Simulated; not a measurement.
# NdO, PBEsol +U with spin-orbit coupling: a self-consistent calculation at fixed positions

Program: an electronic-structure code (development build), plane waves with its own PAW datasets. The cell is a known structure type with other elements put in, at an estimated volume. It was generated, and needn't be a real material.

## Input

Lengths are in Å, energies in eV and positions fractional. Keys for the starting density, mixing and convergence are left out.

```yaml
crystal:
  lattice:
    - [0.0, 2.59342043, 2.59342043]
    - [2.59342043, 0.0, 2.59342043]
    - [2.59342043, 2.59342043, 0.0]
  atoms:
    - { symbol: Nd, position: [0.0, 0.0, 0.0] }
    - { symbol: O, position: [0.5, 0.5, 0.5] }
kpoints:
  mp_grid: { grid: [6, 6, 6], shift: [0.0, 0.0, 0.0] }
magnetization:
  noncollinear: true
  spin_orbit: true
scf:
  occupations: { method: fermi_dirac, width: 0.0742 }
hamiltonian:
  pseudopotentials: { kind: paw_fr }
  xc: pbesol
  hubbard:
    projectors: all-electron-ortho-atomic
    sites: [{ species: Nd, l: f, u: 5.21, j: 0.32 }]
basis:
  ecutwfc: 420
```

## Result

- Free energy: -7803.8382 eV per cell, -3901.9191 eV per atom (its zero depends on the PAW datasets)
- Energy extrapolated to zero smearing: -7803.8190 eV per cell
- Valence electrons: 20
- k-points at the start of the run: 112 (the crystal's symmetry wasn't imposed)
- Spin: spinor wavefunctions, with every site's spin moment under 0.01 μB

Electrons near each atom are the smooth valence density's integral over a sphere (radii in Å: Nd 1.40, O 0.95). The spheres may overlap, only waves up to 11 Å⁻¹ are summed, and the values aren't ionic charges.

| Atom | Electrons |
|---|---|
| Nd 1 | 11.65 |
| O 2 | 5.58 |

Eigenvalues of the Hubbard occupation matrices (spin and orbital together):

- Nd 1 4f: 0.00 0.00 0.01 0.01 0.01 0.01 0.01 0.01 0.01 0.01 0.82 0.82 0.97 0.97

Long-wave Fourier components of the smooth valence density, as its integral over the cell times exp(-iG·r), in electrons:

| h k l | d, Å | Re | Im |
|---|---|---|---|
| 0 0 1 | 2.995 | 2.17 | 0.00 |
| 0 1 0 | 2.995 | 2.16 | 0.00 |
| 1 0 0 | 2.995 | 2.16 | 0.00 |
| 1 1 1 | 2.995 | 2.16 | 0.00 |
| 0 1 1 | 2.593 | 9.52 | 0.00 |
| 1 0 1 | 2.593 | 9.52 | 0.00 |
| 1 1 0 | 2.593 | 9.52 | 0.00 |
| 0 1 -1 | 1.834 | 5.13 | 0.00 |
| 1 0 -1 | 1.834 | 5.13 | 0.00 |
| 1 1 2 | 1.834 | 5.13 | 0.00 |
| 1 2 1 | 1.834 | 5.14 | 0.00 |
| 1 -1 0 | 1.834 | 5.14 | 0.00 |
| 2 1 1 | 1.834 | 5.14 | 0.00 |
| 0 1 2 | 1.564 | -0.50 | 0.00 |

A later search on this cell and these settings reached a state 1146 meV per atom lower, so the state above isn't the ground state. An open f shell has many self-consistent states, and a run often ends in a higher one.
